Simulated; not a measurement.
# Au2Zn2Te2S3, r2SCAN: a self-consistent calculation at fixed positions

Program: an electronic-structure code (development build), plane waves with its own PAW datasets. The cell is a slab in vacuum. It was generated, and needn't be a real material.

## Input

Lengths are in Å, energies in eV and positions fractional. Keys for the starting density, mixing and convergence are left out.

```yaml
crystal:
  lattice:
    - [3.930634, 0.0, 0.0]
    - [-0.021929, -15.691917, 0.0]
    - [0.0, 0.0, 19.6973037]
  atoms:
    - { symbol: Au, position: [0.363853, 0.227142, 0.56846886] }
    - { symbol: Au, position: [0.417409, 0.805316, 0.556486] }
    - { symbol: Zn, position: [0.393739, 0.585669, 0.44177999] }
    - { symbol: Zn, position: [0.970107, 0.39454, 0.50586094] }
    - { symbol: Te, position: [0.440888, 0.918777, 0.44781023] }
    - { symbol: Te, position: [0.006747, 0.078916, 0.50349004] }
    - { symbol: S, position: [0.431468, 0.30391, 0.43153114] }
    - { symbol: S, position: [0.899493, 0.696016, 0.50399612] }
    - { symbol: S, position: [0.383567, 0.506236, 0.54400255] }
kpoints:
  mp_grid: { grid: [5, 2, 1], shift: [0.5, 0.0, 0.0] }
magnetization:
  spin_polarized: false
scf:
  occupations: { method: fermi_dirac }
  lower_state_search: "off"
hamiltonian:
  pseudopotentials: { kind: paw }
  xc: r2scan
efield:
  axis: 3
  dipole_correction: true
  amplitude: -0.019
basis:
  ecutwfc: 500
```

## Result

- Free energy: -49677.7648 eV per cell, -5519.7516 eV per atom (its zero depends on the PAW datasets)
- Energy extrapolated to zero smearing: -49677.6249 eV per cell
- Valence electrons: 112
- k-points at the start of the run: 6
- Spin: not polarised

Electrons near each atom are the smooth valence density's integral over a sphere (radii in Å: Au 1.40, Zn 1.40, Te 1.40, S 1.32). The spheres may overlap, only waves up to 11 Å⁻¹ are summed, and the values aren't ionic charges.

| Atom | Electrons |
|---|---|
| Au 1 | 17.57 |
| Au 2 | 17.59 |
| Zn 3 | 10.80 |
| Zn 4 | 10.74 |
| Te 5 | 13.83 |
| Te 6 | 13.80 |
| S 7 | 4.92 |
| S 8 | 4.97 |
| S 9 | 5.10 |

Long-wave Fourier components of the smooth valence density, as its integral over the cell times exp(-iG·r), in electrons:

| h k l | d, Å | Re | Im |
|---|---|---|---|
| 0 0 1 | 19.697 | -105 | 5.13 |
| 0 1 0 | 15.692 | 7.29 | -1.78 |
| 0 1 1 | 12.273 | -2.86 | 3.01 |
| 0 1 -1 | 12.273 | -10.8 | -0.13 |
| 0 0 2 | 9.849 | 86.5 | -9.17 |
| 0 1 2 | 8.342 | -1.45 | -3.41 |
| 0 1 -2 | 8.342 | 12.7 | 2.02 |
| 0 2 0 | 7.846 | -9.81 | 7.02 |
| 0 2 1 | 7.289 | 8.13 | -18.7 |
| 0 2 -1 | 7.289 | 7.70 | 5.88 |
| 0 0 3 | 6.566 | -60.5 | 11.3 |
| 0 2 2 | 6.137 | -2.91 | 26.9 |
| 0 2 -2 | 6.137 | -2.77 | -17.3 |
| 0 1 3 | 6.057 | 4.76 | 3.32 |

This state isn't known to be the ground state.
